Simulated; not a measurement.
# Se8Tl4Fe4, PBE: a self-consistent calculation at fixed positions

Program: an electronic-structure code (development build), plane waves with its own PAW datasets. The cell is a slab in vacuum. It was generated, and needn't be a real material.

## Input

Lengths are in Å, energies in eV and positions fractional. Keys for the starting density, mixing and convergence are left out.

```yaml
crystal:
  lattice:
    - [6.571536, 0.0, 0.0]
    - [3.016219, 6.327169, 0.0]
    - [0.0, 0.0, 17.735175]
  atoms:
    - { symbol: Se, position: [0.681674, 0.880178, 0.229299] }
    - { symbol: Se, position: [0.269093, 0.054345, 0.504633] }
    - { symbol: Se, position: [0.599228, 0.430348, 0.2238] }
    - { symbol: Se, position: [0.159873, 0.599974, 0.481781] }
    - { symbol: Tl, position: [0.078233, 0.481499, 0.135031] }
    - { symbol: Tl, position: [0.714554, 0.632033, 0.404923] }
    - { symbol: Tl, position: [0.55707, 0.662975, 0.043007] }
    - { symbol: Tl, position: [0.162828, 0.850265, 0.322866] }
    - { symbol: Fe, position: [0.714778, 0.132832, 0.173297] }
    - { symbol: Fe, position: [0.278681, 0.308983, 0.426646] }
    - { symbol: Fe, position: [0.922793, 0.045715, 0.02725] }
    - { symbol: Fe, position: [0.514443, 0.226717, 0.307233] }
    - { symbol: Se, position: [0.12994, 0.989955, 0.146095] }
    - { symbol: Se, position: [0.732762, 0.199783, 0.42062] }
    - { symbol: Se, position: [0.567693, 0.116863, 0.048247] }
    - { symbol: Se, position: [0.17148, 0.316152, 0.321788] }
kpoints:
  mp_grid: { grid: [3, 3, 1], shift: [0.5, 0.0, 0.0] }
magnetization:
  spin_polarized: false
scf:
  occupations: { method: fermi_dirac }
  lower_state_search: "off"
hamiltonian:
  pseudopotentials: { kind: paw }
  xc: pbe
basis:
  ecutwfc: 420
```

## Result

- Free energy: -107448.2655 eV per cell, -6715.5166 eV per atom (its zero depends on the PAW datasets)
- Energy extrapolated to zero smearing: -107447.9096 eV per cell
- Valence electrons: 244
- k-points at the start of the run: 5
- Spin: not polarised

Electrons near each atom are the smooth valence density's integral over a sphere (radii in Å: Se 1.40, Tl 1.40, Fe 1.40). The spheres may overlap, only waves up to 11 Å⁻¹ are summed, and the values aren't ionic charges.

| Atom | Electrons |
|---|---|
| Se 1 | 15.11 |
| Se 2 | 14.83 |
| Se 3 | 15.26 |
| Se 4 | 15.05 |
| Tl 5 | 11.11 |
| Tl 6 | 11.15 |
| Tl 7 | 11.13 |
| Tl 8 | 11.13 |
| Fe 9 | 16.27 |
| Fe 10 | 16.56 |
| Fe 11 | 15.41 |
| Fe 12 | 16.11 |
| Se 13 | 14.91 |
| Se 14 | 14.84 |
| Se 15 | 15.07 |
| Se 16 | 15.67 |

Long-wave Fourier components of the smooth valence density, as its integral over the cell times exp(-iG·r), in electrons:

| h k l | d, Å | Re | Im |
|---|---|---|---|
| 0 0 1 | 17.735 | -15.3 | -142 |
| 0 0 2 | 8.868 | 17.5 | 2.05 |
| 0 1 0 | 6.327 | 26.6 | -46.6 |
| 0 1 1 | 5.959 | -3.89 | 1.34 |
| 0 1 -1 | 5.959 | 59.1 | 21.6 |
| 1 0 0 | 5.932 | -14.5 | 0.23 |
| 0 0 3 | 5.912 | -11.8 | -40.6 |
| 1 1 0 | 5.729 | 4.82 | 32.8 |
| 1 0 1 | 5.626 | 10.5 | 56.6 |
| 1 0 -1 | 5.626 | -14.5 | 28.0 |
| 1 1 1 | 5.452 | 50.8 | -6.39 |
| 1 1 -1 | 5.452 | 1.49 | 1.27 |
| 0 1 2 | 5.151 | 22.5 | -23.3 |
| 0 1 -2 | 5.151 | -6.36 | 28.4 |

This state isn't known to be the ground state.
